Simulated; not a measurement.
# Cr2Cl2O2, PBE0: a self-consistent calculation at fixed positions

Program: an electronic-structure code (development build), plane waves with its own PAW datasets. The cell is a known structure type with other elements put in, then strained and with its atoms displaced. It was generated, and needn't be a real material.

## Input

Lengths are in Å, energies in eV and positions fractional. Keys for the starting density, mixing and convergence are left out.

```yaml
crystal:
  lattice:
    - [3.592881, -0.033915, -0.040762]
    - [-0.029609, 3.142832, -0.016144]
    - [-0.085297, -0.038698, 7.678306]
  atoms:
    - { symbol: Cr, position: [0.002492, 0.527422, 0.113891], spin: 3.0 }
    - { symbol: Cr, position: [0.520716, 0.99082, 0.895901], spin: 3.0 }
    - { symbol: Cl, position: [0.999809, 0.996412, 0.323927], spin: 0.0 }
    - { symbol: Cl, position: [0.490775, 0.505347, 0.669125], spin: 0.0 }
    - { symbol: O, position: [0.983632, 0.982487, 0.953623], spin: 0.0 }
    - { symbol: O, position: [0.512627, 0.501009, 0.045806], spin: 0.0 }
kpoints:
  mp_grid: { grid: [3, 4, 1], shift: [0, 0, 0] }
magnetization:
  spin_polarized: true
scf:
  occupations: { method: gaussian, width: 0.1419 }
hamiltonian:
  pseudopotentials: { kind: paw }
  xc: pbe0
basis:
  ecutwfc: 420
```

## Result

The hybrid ran on the mesh above. Its free energy and density were then corrected to a 5×6×3 mesh, by adding the change that a PBE run showed between the two meshes.

- Free energy: -10054.3753 eV per cell, -1675.7292 eV per atom (its zero depends on the PAW datasets)
- Valence electrons: 54
- k-points at the start of the run: 7
- Spin: collinear
- Total spin moment of the cell: about 6.0 μB

Electrons near each atom are the smooth valence density's integral over a sphere (radii in Å: Cr 1.40, Cl 1.28, O 0.95). The spheres may overlap, only waves up to 11 Å⁻¹ are summed, and the values aren't ionic charges. The spin moments are the program's own, from other spheres that don't overlap.

| Atom | Electrons | Spin moment, μB |
|---|---|---|
| Cr 1 | 14.46 | 2.30 |
| Cr 2 | 14.60 | 2.17 |
| Cl 3 | 6.38 | 0.01 |
| Cl 4 | 6.31 | 0.00 |
| O 5 | 5.97 | 0.05 |
| O 6 | 5.94 | 0.04 |

Long-wave Fourier components of the smooth valence density, as its integral over the cell times exp(-iG·r), in electrons:

| h k l | d, Å | Re | Im |
|---|---|---|---|
| 0 0 1 | 7.676 | 25.1 | -0.69 |
| 0 0 2 | 3.838 | 7.42 | -0.50 |
| 1 0 0 | 3.592 | 0.09 | 1.85 |
| 1 0 -1 | 3.282 | 0.53 | 18.4 |
| 1 0 1 | 3.225 | -0.86 | -14.5 |
| 0 1 0 | 3.142 | 0.11 | 2.98 |
| 0 1 -1 | 2.919 | 0.01 | -5.90 |
| 0 1 1 | 2.897 | 1.09 | 9.91 |
| 1 0 -2 | 2.653 | 0.13 | 8.48 |
| 1 0 2 | 2.594 | -2.60 | -6.51 |
| 0 0 3 | 2.559 | 2.87 | 1.11 |
| 0 1 -2 | 2.444 | 0.06 | -23.2 |
| 0 1 2 | 2.419 | 1.47 | 24.1 |
| 1 -1 0 | 2.388 | -3.29 | 0.08 |

This state isn't known to be the ground state. A hybrid can settle in a wrong state on a partly filled d or f shell, so these values are doubtful.
